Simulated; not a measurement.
# As8Zn8, PBE: a self-consistent calculation at fixed positions

Program: an electronic-structure code (development build), plane waves with its own PAW datasets. The cell matches entry 4340531 of the Crystallography Open Database, at 1.012 times its volume per atom.

## Input

Lengths are in Å, energies in eV and positions fractional. Keys for the starting density, mixing and convergence are left out.

```yaml
crystal:
  lattice:
    - [5.683305, 0.0, 0.0]
    - [0.0, 7.306461, 0.0]
    - [0.0, 0.0, 7.590089]
  atoms:
    - { symbol: As, position: [0.13827, 0.07273, 0.10086] }
    - { symbol: As, position: [0.36173, 0.92727, 0.60086] }
    - { symbol: As, position: [0.63827, 0.42727, 0.89914] }
    - { symbol: As, position: [0.86173, 0.57273, 0.39914] }
    - { symbol: As, position: [0.86173, 0.92727, 0.89914] }
    - { symbol: As, position: [0.63827, 0.07273, 0.39914] }
    - { symbol: As, position: [0.36173, 0.57273, 0.10086] }
    - { symbol: As, position: [0.13827, 0.42727, 0.60086] }
    - { symbol: Zn, position: [0.54016, 0.61934, 0.63509] }
    - { symbol: Zn, position: [0.95984, 0.38066, 0.13509] }
    - { symbol: Zn, position: [0.04016, 0.88066, 0.36491] }
    - { symbol: Zn, position: [0.45984, 0.11934, 0.86491] }
    - { symbol: Zn, position: [0.45984, 0.38066, 0.36491] }
    - { symbol: Zn, position: [0.04016, 0.61934, 0.86491] }
    - { symbol: Zn, position: [0.95984, 0.11934, 0.63509] }
    - { symbol: Zn, position: [0.54016, 0.88066, 0.13509] }
kpoints:
  mp_grid: { grid: [3, 3, 3], shift: [0.5, 0.5, 0.5] }
magnetization:
  spin_polarized: false
scf:
  occupations: { method: fermi_dirac }
  lower_state_search: "off"
hamiltonian:
  pseudopotentials: { kind: paw }
  xc: pbe
basis:
  ecutwfc: 420
```

## Result

- Free energy: -65403.4701 eV per cell, -4087.7169 eV per atom (its zero depends on the PAW datasets)
- Energy extrapolated to zero smearing: -65403.4672 eV per cell
- Valence electrons: 216
- k-points at the start of the run: 8
- Spin: not polarised

Electrons near each atom are the smooth valence density's integral over a sphere (radii in Å: As 1.40, Zn 1.40). The spheres may overlap, only waves up to 11 Å⁻¹ are summed, and the values aren't ionic charges.

| Atom | Electrons |
|---|---|
| As 1 | 14.17 |
| As 2 | 14.17 |
| As 3 | 14.17 |
| As 4 | 14.17 |
| As 5 | 14.17 |
| As 6 | 14.17 |
| As 7 | 14.17 |
| As 8 | 14.17 |
| Zn 9 | 11.28 |
| Zn 10 | 11.28 |
| Zn 11 | 11.28 |
| Zn 12 | 11.28 |
| Zn 13 | 11.28 |
| Zn 14 | 11.28 |
| Zn 15 | 11.28 |
| Zn 16 | 11.28 |

Long-wave Fourier components of the smooth valence density, as its integral over the cell times exp(-iG·r), in electrons:

| h k l | d, Å | Re | Im |
|---|---|---|---|
| 1 1 1 | 3.862 | 7.67 | 0.00 |
| 1 1 -1 | 3.862 | 7.67 | 0.00 |
| 1 -1 1 | 3.862 | 7.67 | 0.00 |
| 1 -1 -1 | 3.862 | 7.67 | 0.00 |
| 0 0 2 | 3.795 | 17.9 | 0.00 |
| 0 2 0 | 3.653 | 60.3 | 0.00 |
| 0 2 1 | 3.292 | 12.9 | 0.00 |
| 0 2 -1 | 3.292 | -12.9 | 0.00 |
| 1 0 2 | 3.156 | -43.5 | 0.00 |
| 1 0 -2 | 3.156 | 43.5 | 0.00 |
| 1 1 2 | 2.897 | -64.7 | 0.00 |
| 1 1 -2 | 2.897 | 64.7 | 0.00 |
| 1 -1 2 | 2.897 | 64.7 | 0.00 |
| 1 -1 -2 | 2.897 | -64.7 | 0.00 |

This state isn't known to be the ground state.
